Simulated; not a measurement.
# PbLi2Pd, PBE0: a self-consistent calculation at fixed positions

Program: an electronic-structure code (development build), plane waves with its own PAW datasets. The cell is a known structure type with other elements put in, at an estimated volume. It was generated, and needn't be a real material.

## Input

Lengths are in Å, energies in eV and positions fractional. Keys for the starting density, mixing and convergence are left out.

```yaml
crystal:
  lattice:
    - [0.0, 3.241188, 3.241188]
    - [3.241188, 0.0, 3.241188]
    - [3.241188, 3.241188, 0.0]
  atoms:
    - { symbol: Pb, position: [0.0, 0.0, 0.0] }
    - { symbol: Li, position: [0.25, 0.25, 0.25] }
    - { symbol: Li, position: [0.5, 0.5, 0.5] }
    - { symbol: Pd, position: [0.75, 0.75, 0.75] }
kpoints:
  mp_grid: { grid: [3, 3, 3], shift: [0, 0, 0] }
magnetization:
  spin_polarized: false
scf:
  occupations: { method: fermi_dirac }
hamiltonian:
  pseudopotentials: { kind: paw }
  xc: pbe0
basis:
  ecutwfc: 420
```

## Result

The hybrid ran on the mesh above. Its free energy and density were then corrected to a 5×5×5 mesh, by adding the change that a PBE run showed between the two meshes.

- Free energy: -19293.2430 eV per cell, -4823.3107 eV per atom (its zero depends on the PAW datasets)
- Valence electrons: 38
- k-points at the start of the run: 4
- Spin: not polarised

Electrons near each atom are the smooth valence density's integral over a sphere (radii in Å: Pb 1.40, Li 1.40, Pd 1.40). The spheres may overlap, only waves up to 11 Å⁻¹ are summed, and the values aren't ionic charges.

| Atom | Electrons |
|---|---|
| Pb 1 | 12.14 |
| Li 2 | 2.76 |
| Li 3 | 2.71 |
| Pd 4 | 17.36 |

Long-wave Fourier components of the smooth valence density, as the integral over the cell of the density times exp(-iG·r), in electrons:

| h k l | d, Å | Re | Im |
|---|---|---|---|
| 0 0 1 | 3.743 | 7.03 | 11.5 |
| 0 1 0 | 3.743 | 7.03 | 11.5 |
| 1 0 0 | 3.743 | 7.03 | 11.5 |
| 1 1 1 | 3.743 | 7.03 | -11.5 |
| 0 1 1 | 3.241 | -4.31 | 0.00 |
| 1 0 1 | 3.241 | -4.31 | 0.00 |
| 1 1 0 | 3.241 | -4.31 | 0.00 |
| 0 1 -1 | 2.292 | 17.4 | 0.00 |
| 1 0 -1 | 2.292 | 17.4 | 0.00 |
| 1 1 2 | 2.292 | 17.4 | 0.00 |
| 1 2 1 | 2.292 | 17.4 | 0.00 |
| 1 -1 0 | 2.292 | 17.4 | 0.00 |
| 2 1 1 | 2.292 | 17.4 | 0.00 |
| 0 1 2 | 1.954 | 2.61 | -5.67 |

This state isn't known to be the ground state.
